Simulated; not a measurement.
# F6BeHg, r2SCAN: a self-consistent calculation at fixed positions

Program: an electronic-structure code (development build), plane waves with its own PAW datasets. The cell is a known structure type with other elements put in, at an estimated volume. It was generated, and needn't be a real material.

## Input

Lengths are in Å, energies in eV and positions fractional. Keys for the starting density, mixing and convergence are left out.

```yaml
crystal:
  lattice:
    - [5.086715, 0.0, 0.0]
    - [-2.543358, 4.405226, 0.0]
    - [0.0, -2.936814, 4.716718]
  atoms:
    - { symbol: F, position: [0.2385, 0.857, 0.7855] }
    - { symbol: F, position: [0.9285, 0.167, 0.7855] }
    - { symbol: F, position: [0.6185, 0.547, 0.7855] }
    - { symbol: F, position: [0.7615, 0.143, 0.2145] }
    - { symbol: F, position: [0.0715, 0.833, 0.2145] }
    - { symbol: F, position: [0.3815, 0.453, 0.2145] }
    - { symbol: Be, position: [0.0, 0.0, 0.0] }
    - { symbol: Hg, position: [0.5, 0.0, 0.5] }
kpoints:
  mp_grid: { grid: [4, 5, 4], shift: [0.0, 0.0, 0.5] }
magnetization:
  spin_polarized: false
scf:
  occupations: { method: fermi_dirac }
  lower_state_search: "off"
hamiltonian:
  pseudopotentials: { kind: paw }
  xc: r2scan
basis:
  ecutwfc: 500
```

## Result

- Free energy: -18775.1838 eV per cell, -2346.8980 eV per atom (its zero depends on the PAW datasets)
- Energy extrapolated to zero smearing: -18775.0495 eV per cell
- Valence electrons: 64
- k-points at the start of the run: 40
- Spin: not polarised

Electrons near each atom are the smooth valence density's integral over a sphere (radii in Å: F 0.96, Be 1.31, Hg 1.40). The spheres may overlap, only waves up to 11 Å⁻¹ are summed, and the values aren't ionic charges.

| Atom | Electrons |
|---|---|
| F 1 | 6.61 |
| F 2 | 6.61 |
| F 3 | 6.61 |
| F 4 | 6.61 |
| F 5 | 6.61 |
| F 6 | 6.61 |
| Be 7 | 2.29 |
| Hg 8 | 18.24 |

Long-wave Fourier components of the smooth valence density, as its integral over the cell times exp(-iG·r), in electrons:

| h k l | d, Å | Re | Im |
|---|---|---|---|
| 0 0 1 | 4.717 | -6.53 | 0.00 |
| 1 -1 0 | 4.206 | -11.4 | 0.00 |
| 0 1 -1 | 4.206 | -11.4 | 0.00 |
| 1 0 0 | 4.206 | -11.4 | 0.00 |
| 0 1 0 | 3.740 | 16.7 | 0.00 |
| 1 0 -1 | 3.740 | 16.7 | 0.00 |
| 1 -1 1 | 3.740 | 16.7 | 0.00 |
| 1 0 1 | 2.758 | 11.1 | 0.00 |
| 1 -1 -1 | 2.758 | 11.1 | 0.00 |
| 0 1 -2 | 2.758 | 11.1 | 0.00 |
| 2 -1 0 | 2.543 | -3.51 | 0.00 |
| 1 1 -1 | 2.543 | -3.51 | 0.00 |
| 1 -2 1 | 2.543 | -3.51 | 0.00 |
| 1 0 -2 | 2.381 | -11.4 | 0.00 |

This state isn't known to be the ground state.
